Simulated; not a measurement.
# LaO6Eu2Ru, PBE: a self-consistent calculation at fixed positions

Program: an electronic-structure code (development build), plane waves with its own PAW datasets. The cell is a known structure type with other elements put in, at an estimated volume. It was generated, and needn't be a real material.

## Input

Lengths are in Å, energies in eV and positions fractional. Keys for the starting density, mixing and convergence are left out.

```yaml
crystal:
  lattice:
    - [2.90536308, 2.95492961, 4.14933598]
    - [2.90844393, -2.93467126, 4.14933598]
    - [5.8616043, 0.0, 0.0]
  atoms:
    - { symbol: La, position: [0.5, 0.5, 0.0] }
    - { symbol: O, position: [0.207, 0.749, 0.296] }
    - { symbol: O, position: [0.793, 0.251, 0.704] }
    - { symbol: O, position: [0.803, 0.247, 0.236] }
    - { symbol: O, position: [0.197, 0.753, 0.764] }
    - { symbol: Eu, position: [0.752, 0.74, 0.258], spin: 7.0 }
    - { symbol: Eu, position: [0.248, 0.26, 0.742], spin: -7.0 }
    - { symbol: Ru, position: [0.0, 0.0, 0.5], spin: 2.0 }
    - { symbol: O, position: [0.262, 0.188, 0.278] }
    - { symbol: O, position: [0.738, 0.812, 0.722] }
kpoints:
  mp_grid: { grid: [4, 4, 4], shift: [0.5, 0.5, 0.0] }
magnetization:
  spin_polarized: true
scf:
  occupations: { method: cold, width: 0.2252 }
hamiltonian:
  pseudopotentials: { kind: paw }
  xc: pbe
basis:
  ecutwfc: 420
```

## Result

- Free energy: -33073.8454 eV per cell, -3307.3845 eV per atom (its zero depends on the PAW datasets)
- Energy extrapolated to zero smearing: -33073.9183 eV per cell
- Valence electrons: 97
- k-points at the start of the run: 32
- Spin: collinear
- Total spin moment of the cell: about 2.5 μB

Electrons near each atom are the smooth valence density's integral over a sphere (radii in Å: La 1.40, O 0.95, Eu 1.40, Ru 1.40). The spheres may overlap, only waves up to 11 Å⁻¹ are summed, and the values aren't ionic charges. The spin moments are the program's own, from other spheres that don't overlap.

| Atom | Electrons | Spin moment, μB |
|---|---|---|
| La 1 | 8.65 | 0.01 |
| O 2 | 5.73 | 0.08 |
| O 3 | 5.73 | 0.08 |
| O 4 | 5.72 | 0.07 |
| O 5 | 5.72 | 0.07 |
| Eu 6 | 14.67 | 6.66 |
| Eu 7 | 14.67 | -6.64 |
| Ru 8 | 16.44 | 1.24 |
| O 9 | 5.73 | 0.09 |
| O 10 | 5.73 | 0.09 |

Long-wave Fourier components of the smooth valence density, as its integral over the cell times exp(-iG·r), in electrons:

| h k l | d, Å | Re | Im |
|---|---|---|---|
| 1 0 0 | 4.809 | 11.5 | -0.01 |
| 0 0 1 | 4.801 | -10.8 | 0.00 |
| 0 1 0 | 4.797 | 8.09 | 0.00 |
| 1 1 1 | 4.775 | -9.54 | 0.00 |
| 0 1 1 | 4.156 | -4.47 | 0.00 |
| 1 0 1 | 4.154 | -4.36 | 0.00 |
| 1 1 0 | 4.149 | 3.95 | 0.00 |
| 1 0 -1 | 2.945 | -24.0 | 0.00 |
| 1 -1 0 | 2.945 | 23.3 | 0.00 |
| 0 1 -1 | 2.939 | -24.3 | 0.00 |
| 2 1 1 | 2.932 | -24.4 | 0.00 |
| 1 1 2 | 2.931 | 23.8 | 0.00 |
| 1 2 1 | 2.928 | -24.3 | 0.00 |
| 1 -1 -1 | 2.512 | -1.52 | 0.00 |

A later search on this cell and these settings reached a state 3.4 meV per atom lower, so the state above isn't the ground state.
